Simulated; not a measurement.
# S2Pr2F2, PBE: a self-consistent calculation at fixed positions

Program: an electronic-structure code (development build), plane waves with its own PAW datasets. The cell is strained, with displaced atoms. It was generated, and needn't be a real material.

## Input

Lengths are in Å, energies in eV and positions fractional. Keys for the starting density, mixing and convergence are left out.

```yaml
crystal:
  lattice:
    - [3.904404, 0.008023, -0.021418]
    - [0.008023, 3.912721, 0.00643]
    - [-0.037471, 0.011249, 6.843602]
  atoms:
    - { symbol: S, position: [0.277028, 0.223046, 0.670712] }
    - { symbol: S, position: [0.733731, 0.742327, 0.334571] }
    - { symbol: Pr, position: [0.30344, 0.267089, 0.23872] }
    - { symbol: Pr, position: [0.711197, 0.800002, 0.772601] }
    - { symbol: F, position: [0.767379, 0.277083, 0.994939] }
    - { symbol: F, position: [0.276282, 0.72451, 0.014452] }
kpoints:
  mp_grid: { grid: [5, 5, 3], shift: [0.0, 0.0, 0.5] }
magnetization:
  spin_polarized: false
scf:
  occupations: { method: fermi_dirac }
  lower_state_search: "off"
hamiltonian:
  pseudopotentials: { kind: paw }
  xc: pbe
basis:
  ecutwfc: 420
```

## Result

- Free energy: -17299.9949 eV per cell, -2883.3325 eV per atom (its zero depends on the PAW datasets)
- Energy extrapolated to zero smearing: -17299.5361 eV per cell
- Valence electrons: 52
- k-points at the start of the run: 38
- Spin: not polarised

Electrons near each atom are the smooth valence density's integral over a sphere (radii in Å: S 1.32, Pr 1.40, F 0.96). The spheres may overlap, only waves up to 11 Å⁻¹ are summed, and the values aren't ionic charges.

| Atom | Electrons |
|---|---|
| S 1 | 5.52 |
| S 2 | 5.48 |
| Pr 3 | 10.44 |
| Pr 4 | 10.47 |
| F 5 | 6.73 |
| F 6 | 6.73 |

Long-wave Fourier components of the smooth valence density, as its integral over the cell times exp(-iG·r), in electrons:

| h k l | d, Å | Re | Im |
|---|---|---|---|
| 0 0 1 | 6.843 | 10.4 | -0.39 |
| 0 1 0 | 3.913 | 0.01 | -0.26 |
| 1 0 0 | 3.904 | -5.77 | 0.29 |
| 0 0 2 | 3.422 | -4.86 | 0.36 |
| 1 0 -1 | 3.407 | 7.35 | -0.08 |
| 0 1 1 | 3.401 | -8.24 | 3.73 |
| 0 1 -1 | 3.392 | 4.46 | -3.14 |
| 1 0 1 | 3.375 | -7.76 | 0.91 |
| 1 1 0 | 2.769 | -3.77 | 0.64 |
| 1 -1 0 | 2.758 | 3.23 | 2.18 |
| 1 0 -2 | 2.587 | 8.92 | 0.04 |
| 0 1 2 | 2.580 | -6.56 | 0.50 |
| 1 1 -1 | 2.572 | 9.46 | -0.30 |
| 0 1 -2 | 2.571 | 1.22 | 0.21 |

This state isn't known to be the ground state.
